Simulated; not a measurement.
# NaOCCl, r2SCAN: a self-consistent calculation at fixed positions

Program: an electronic-structure code (development build), plane waves with its own PAW datasets. The cell is a known structure type with other elements put in, at an estimated volume. It was generated, and needn't be a real material.

## Input

Lengths are in Å, energies in eV and positions fractional. Keys for the starting density, mixing and convergence are left out.

```yaml
crystal:
  lattice:
    - [1.322025, -3.799537, 0.0]
    - [0.0, 2.129762, -3.412968]
    - [4.798983, 3.799537, 0.0]
  atoms:
    - { symbol: Na, position: [0.5, 0.5, 0.5] }
    - { symbol: O, position: [0.92, 0.08, 0.76] }
    - { symbol: C, position: [0.995, 0.005, 0.985] }
    - { symbol: Cl, position: [0.075, 0.925, 0.225] }
kpoints:
  mp_grid: { grid: [5, 5, 3], shift: [0.0, 0.0, 0.0] }
magnetization:
  spin_polarized: false
scf:
  occupations: { method: tetrahedron }
  lower_state_search: "off"
hamiltonian:
  pseudopotentials: { kind: paw }
  xc: r2scan
basis:
  ecutwfc: 500
```

## Result

- Free energy: -3386.2568 eV per cell, -846.5642 eV per atom (its zero depends on the PAW datasets)
- Valence electrons: 26
- k-points at the start of the run: 24
- Spin: not polarised

Electrons near each atom are the smooth valence density's integral over a sphere (radii in Å: Na 1.40, O 0.95, C 1.06, Cl 1.28). The spheres may overlap, only waves up to 11 Å⁻¹ are summed, and the values aren't ionic charges.

| Atom | Electrons |
|---|---|
| Na 1 | 8.25 |
| O 2 | 5.85 |
| C 3 | 5.33 |
| Cl 4 | 7.16 |

Long-wave Fourier components of the smooth valence density, as its integral over the cell times exp(-iG·r), in electrons:

| h k l | d, Å | Re | Im |
|---|---|---|---|
| 0 0 1 | 5.663 | -3.45 | 0.31 |
| 0 1 0 | 3.413 | 3.31 | -0.59 |
| 1 0 0 | 3.413 | 3.31 | 0.59 |
| 1 -1 -1 | 3.413 | 3.32 | -0.59 |
| 0 1 1 | 3.223 | 13.9 | 1.05 |
| 1 -1 0 | 3.223 | 13.9 | 1.05 |
| 1 0 -1 | 3.223 | 13.9 | -1.05 |
| 0 0 2 | 2.832 | 1.30 | -0.05 |
| 0 1 -1 | 2.694 | 5.72 | -1.09 |
| 1 0 1 | 2.694 | 5.72 | 1.09 |
| 1 -1 -2 | 2.694 | 5.72 | -1.09 |
| 0 1 2 | 2.433 | -9.07 | 0.62 |
| 1 -1 1 | 2.433 | -9.07 | 0.62 |
| 1 0 -2 | 2.433 | -9.07 | -0.62 |

This state isn't known to be the ground state.
